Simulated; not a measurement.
# Y10Sn6, r2SCAN: a self-consistent calculation at fixed positions

Program: an electronic-structure code (development build), plane waves with its own PAW datasets. The cell is a known structure type with other elements put in, then strained and with its atoms displaced. It was generated, and needn't be a real material.

## Input

Lengths are in Å, energies in eV and positions fractional. Keys for the starting density, mixing and convergence are left out.

```yaml
crystal:
  lattice:
    - [8.755748, -0.03599, -0.003963]
    - [-4.409042, 7.621394, -0.007248]
    - [-0.00275, -0.007396, 6.084533]
  atoms:
    - { symbol: "Y", position: [0.333563, 0.678384, 0.000503] }
    - { symbol: "Y", position: [0.661926, 0.330635, 0.509162] }
    - { symbol: "Y", position: [0.672862, 0.355077, 0.018602] }
    - { symbol: "Y", position: [0.35509, 0.678598, 0.508694] }
    - { symbol: Sn, position: [0.58998, 0.992873, 0.243384] }
    - { symbol: Sn, position: [0.582441, 0.595269, 0.737588] }
    - { symbol: Sn, position: [0.012084, 0.607009, 0.254132] }
    - { symbol: Sn, position: [0.395454, 0.007952, 0.769684] }
    - { symbol: Sn, position: [0.395119, 0.40838, 0.251973] }
    - { symbol: Sn, position: [0.013579, 0.390853, 0.764607] }
    - { symbol: "Y", position: [0.242072, 0.005678, 0.261931] }
    - { symbol: "Y", position: [0.246116, 0.259705, 0.740607] }
    - { symbol: "Y", position: [0.002699, 0.222399, 0.233835] }
    - { symbol: "Y", position: [0.779992, 0.981438, 0.748048] }
    - { symbol: "Y", position: [0.744607, 0.764786, 0.248469] }
    - { symbol: "Y", position: [0.006621, 0.751696, 0.759545] }
kpoints:
  mp_grid: { grid: [3, 3, 3], shift: [0.5, 0.0, 0.0] }
magnetization:
  spin_polarized: false
scf:
  occupations: { method: fermi_dirac }
  lower_state_search: "off"
hamiltonian:
  pseudopotentials: { kind: paw }
  xc: r2scan
basis:
  ecutwfc: 500
```

## Result

- Free energy: -74840.1853 eV per cell, -4677.5116 eV per atom (its zero depends on the PAW datasets)
- Energy extrapolated to zero smearing: -74840.0309 eV per cell
- Valence electrons: 194
- k-points at the start of the run: 14
- Spin: not polarised

Electrons near each atom are the smooth valence density's integral over a sphere (radii in Å: Y 1.40, Sn 1.40). The spheres may overlap, only waves up to 11 Å⁻¹ are summed, and the values aren't ionic charges.

| Atom | Electrons |
|---|---|
| Y 1 | 9.08 |
| Y 2 | 8.97 |
| Y 3 | 8.99 |
| Y 4 | 9.08 |
| Sn 5 | 12.56 |
| Sn 6 | 12.64 |
| Sn 7 | 12.52 |
| Sn 8 | 12.53 |
| Sn 9 | 12.59 |
| Sn 10 | 12.54 |
| Y 11 | 8.85 |
| Y 12 | 8.94 |
| Y 13 | 8.84 |
| Y 14 | 8.84 |
| Y 15 | 8.88 |
| Y 16 | 8.84 |

Long-wave Fourier components of the smooth valence density, as its integral over the cell times exp(-iG·r), in electrons:

| h k l | d, Å | Re | Im |
|---|---|---|---|
| 1 -1 0 | 7.615 | -8.41 | 3.74 |
| 0 1 0 | 7.603 | -13.3 | 2.27 |
| 1 0 0 | 7.561 | -15.4 | -4.50 |
| 0 0 1 | 6.085 | 1.89 | -0.18 |
| 0 1 -1 | 4.756 | -0.37 | 1.76 |
| 1 -1 1 | 4.754 | -4.22 | 2.06 |
| 1 -1 -1 | 4.753 | -2.87 | -1.78 |
| 0 1 1 | 4.745 | 1.56 | -2.46 |
| 1 0 -1 | 4.745 | 1.04 | -1.62 |
| 1 0 1 | 4.736 | 4.30 | 0.86 |
| 1 -2 0 | 4.402 | -9.79 | 2.29 |
| 2 -1 0 | 4.378 | -11.0 | 2.77 |
| 1 1 0 | 4.371 | -9.56 | -1.38 |
| 2 -2 0 | 3.807 | 2.14 | 10.6 |

This state isn't known to be the ground state.
